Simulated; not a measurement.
# Na2Sc2Se4S, r2SCAN: a self-consistent calculation at fixed positions

Program: an electronic-structure code (development build), plane waves with its own PAW datasets. The cell is a crystal's, with a point defect. It was generated, and needn't be a real material.

## Input

Lengths are in Å, energies in eV and positions fractional. Keys for the starting density, mixing and convergence are left out.

```yaml
crystal:
  lattice:
    - [6.215971, 3.524271, -0.031481]
    - [-2.14753, 3.65511, -0.089654]
    - [0.089, -2.567687, 7.338323]
  atoms:
    - { symbol: Na, position: [0.999703, 0.028688, 0.991427] }
    - { symbol: Na, position: [0.528113, 0.502374, 0.997919] }
    - { symbol: Sc, position: [0.249403, 0.761681, 0.496794] }
    - { symbol: Sc, position: [0.73178, 0.250922, 0.484579] }
    - { symbol: Se, position: [0.141937, 0.359693, 0.720993] }
    - { symbol: Se, position: [0.613594, 0.846289, 0.732921] }
    - { symbol: Se, position: [0.370361, 0.140364, 0.285632] }
    - { symbol: Se, position: [0.866274, 0.637665, 0.277632] }
    - { symbol: S, position: [0.200164, 0.527208, 0.173419] }
kpoints:
  mp_grid: { grid: [3, 5, 3], shift: [0.5, 0.5, 0.5] }
magnetization:
  spin_polarized: false
scf:
  occupations: { method: fermi_dirac }
  lower_state_search: "off"
hamiltonian:
  pseudopotentials: { kind: paw }
  xc: r2scan
total_charge: -2
basis:
  ecutwfc: 500
```

## Result

- Free energy: -30072.5244 eV per cell, -3341.3916 eV per atom (its zero depends on the PAW datasets)
- Energy extrapolated to zero smearing: -30072.4844 eV per cell
- Valence electrons: 112
- k-points at the start of the run: 23
- Spin: not polarised

Electrons near each atom are the smooth valence density's integral over a sphere (radii in Å: Na 1.40, Sc 1.40, Se 1.40, S 1.32). The spheres may overlap, only waves up to 11 Å⁻¹ are summed, and the values aren't ionic charges.

| Atom | Electrons |
|---|---|
| Na 1 | 8.38 |
| Na 2 | 8.27 |
| Sc 3 | 9.58 |
| Sc 4 | 9.39 |
| Se 5 | 15.15 |
| Se 6 | 15.15 |
| Se 7 | 15.28 |
| Se 8 | 15.19 |
| S 9 | 5.68 |

Long-wave Fourier components of the smooth valence density, as its integral over the cell times exp(-iG·r), in electrons:

| h k l | d, Å | Re | Im |
|---|---|---|---|
| 0 0 1 | 7.283 | -10.5 | -5.01 |
| 1 0 0 | 7.040 | -1.53 | -5.21 |
| 1 0 -1 | 5.557 | 3.31 | 3.42 |
| 1 0 1 | 4.679 | 0.65 | -1.52 |
| 0 1 -1 | 4.115 | -1.55 | -3.06 |
| 0 1 0 | 4.021 | -4.56 | 0.02 |
| 0 0 2 | 3.642 | -19.5 | 2.34 |
| 1 -1 0 | 3.599 | 4.99 | 1.86 |
| 1 1 -1 | 3.594 | 0.53 | -1.33 |
| 2 0 0 | 3.520 | -5.90 | -5.93 |
| 1 -1 1 | 3.513 | -18.4 | 7.63 |
| 1 0 -2 | 3.486 | 5.14 | 5.45 |
| 2 0 -1 | 3.405 | -17.7 | -7.72 |
| 1 1 0 | 3.393 | -19.9 | -0.84 |

This state isn't known to be the ground state.
